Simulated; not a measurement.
# Au2InLu, PBE: a self-consistent calculation at fixed positions

Program: an electronic-structure code (development build), plane waves with its own PAW datasets. The cell is strained, with displaced atoms. It was generated, and needn't be a real material.

## Input

Lengths are in Å, energies in eV and positions fractional. Keys for the starting density, mixing and convergence are left out.

```yaml
crystal:
  lattice:
    - [-0.002371, 3.419633, 3.423627]
    - [3.392249, -0.001487, 3.422743]
    - [3.41744, 3.443941, -0.026678]
  atoms:
    - { symbol: Au, position: [0.266739, 0.257533, 0.24453] }
    - { symbol: Au, position: [0.673068, 0.82189, 0.822407] }
    - { symbol: In, position: [0.999235, 0.004159, 0.029907] }
    - { symbol: Lu, position: [0.424002, 0.495429, 0.617931] }
kpoints:
  mp_grid: { grid: [5, 5, 5], shift: [0.5, 0.5, 0.5] }
magnetization:
  spin_polarized: false
scf:
  occupations: { method: fermi_dirac }
  lower_state_search: "off"
hamiltonian:
  pseudopotentials: { kind: paw }
  xc: pbe
basis:
  ecutwfc: 420
```

## Result

- Free energy: -46630.5543 eV per cell, -11657.6386 eV per atom (its zero depends on the PAW datasets)
- Energy extrapolated to zero smearing: -46630.5305 eV per cell
- Valence electrons: 76
- k-points at the start of the run: 63
- Spin: not polarised

Electrons near each atom are the smooth valence density's integral over a sphere (radii in Å: Au 1.40, In 1.40, Lu 1.40). The spheres may overlap, only waves up to 11 Å⁻¹ are summed, and the values aren't ionic charges.

| Atom | Electrons |
|---|---|
| Au 1 | 18.01 |
| Au 2 | 18.00 |
| In 3 | 11.56 |
| Lu 4 | 23.07 |

Long-wave Fourier components of the smooth valence density, as its integral over the cell times exp(-iG·r), in electrons:

| h k l | d, Å | Re | Im |
|---|---|---|---|
| 0 0 1 | 3.984 | 1.38 | 10.2 |
| 1 0 0 | 3.947 | -16.3 | -10.6 |
| 0 1 0 | 3.945 | -4.87 | -2.23 |
| 1 1 1 | 3.943 | -14.2 | 3.80 |
| 1 1 0 | 3.436 | -1.39 | 10.4 |
| 1 0 1 | 3.432 | 0.05 | -5.84 |
| 0 1 1 | 3.406 | 1.10 | -3.43 |
| 0 1 -1 | 2.438 | 35.4 | 10.5 |
| 1 0 -1 | 2.429 | 25.8 | 21.3 |
| 1 1 2 | 2.426 | 29.2 | -22.6 |
| 2 1 1 | 2.420 | 38.7 | 0.86 |
| 1 -1 0 | 2.410 | 34.0 | 13.5 |
| 1 2 1 | 2.409 | 35.3 | -13.1 |
| 1 1 -1 | 2.080 | -4.09 | -12.3 |

This state isn't known to be the ground state.
